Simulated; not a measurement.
# Au2Yb2Sb2, PBE: a self-consistent calculation at fixed positions

Program: an electronic-structure code (development build), plane waves with its own PAW datasets. The cell is strained, with displaced atoms. It was generated, and needn't be a real material.

## Input

Lengths are in Å, energies in eV and positions fractional. Keys for the starting density, mixing and convergence are left out.

```yaml
crystal:
  lattice:
    - [4.618477, -0.18443, -0.073446]
    - [-2.468959, 4.21291, 0.039999]
    - [-0.122408, 0.006305, 7.587577]
  atoms:
    - { symbol: Au, position: [0.326335, 0.667739, 0.043948] }
    - { symbol: Au, position: [0.664313, 0.338372, 0.541015] }
    - { symbol: Yb, position: [0.998241, 0.005451, 0.246012] }
    - { symbol: Yb, position: [0.998708, 0.998443, 0.745426] }
    - { symbol: Sb, position: [0.336253, 0.6751, 0.483099] }
    - { symbol: Sb, position: [0.663957, 0.334931, 0.967231] }
kpoints:
  mp_grid: { grid: [5, 5, 3], shift: [0.0, 0.5, 0.5] }
magnetization:
  spin_polarized: false
scf:
  occupations: { method: fermi_dirac }
hamiltonian:
  pseudopotentials: { kind: paw }
  xc: pbe
basis:
  ecutwfc: 420
```

## Result

- Free energy: -66862.1545 eV per cell, -11143.6924 eV per atom (its zero depends on the PAW datasets)
- Energy extrapolated to zero smearing: -66862.0842 eV per cell
- Valence electrons: 116
- k-points at the start of the run: 38
- Spin: not polarised

Electrons near each atom are the smooth valence density's integral over a sphere (radii in Å: Au 1.40, Yb 1.40, Sb 1.40). The spheres may overlap, only waves up to 11 Å⁻¹ are summed, and the values aren't ionic charges.

| Atom | Electrons |
|---|---|
| Au 1 | 17.93 |
| Au 2 | 17.95 |
| Yb 3 | 22.03 |
| Yb 4 | 22.06 |
| Sb 5 | 13.24 |
| Sb 6 | 13.24 |

Long-wave Fourier components of the smooth valence density, as the integral over the cell of the density times exp(-iG·r), in electrons:

| h k l | d, Å | Re | Im |
|---|---|---|---|
| 0 0 1 | 7.585 | -0.37 | 1.03 |
| 1 -1 0 | 4.160 | 12.5 | -0.22 |
| 0 1 0 | 4.111 | 12.7 | 0.16 |
| 1 0 0 | 3.890 | 12.6 | -0.05 |
| 0 0 2 | 3.792 | 6.81 | -9.72 |
| 1 -1 -1 | 3.693 | -10.4 | 5.15 |
| 0 1 -1 | 3.615 | -8.20 | 5.25 |
| 0 1 1 | 3.614 | 8.03 | 4.15 |
| 1 -1 1 | 3.604 | 9.26 | 5.14 |
| 1 0 -1 | 3.500 | 9.41 | -4.79 |
| 1 0 1 | 3.424 | -7.87 | -5.86 |
| 1 -1 -2 | 2.844 | -51.0 | -2.53 |
| 0 1 -2 | 2.788 | -50.2 | -0.38 |
| 0 1 2 | 2.787 | -46.8 | 2.52 |

This state isn't known to be the ground state.
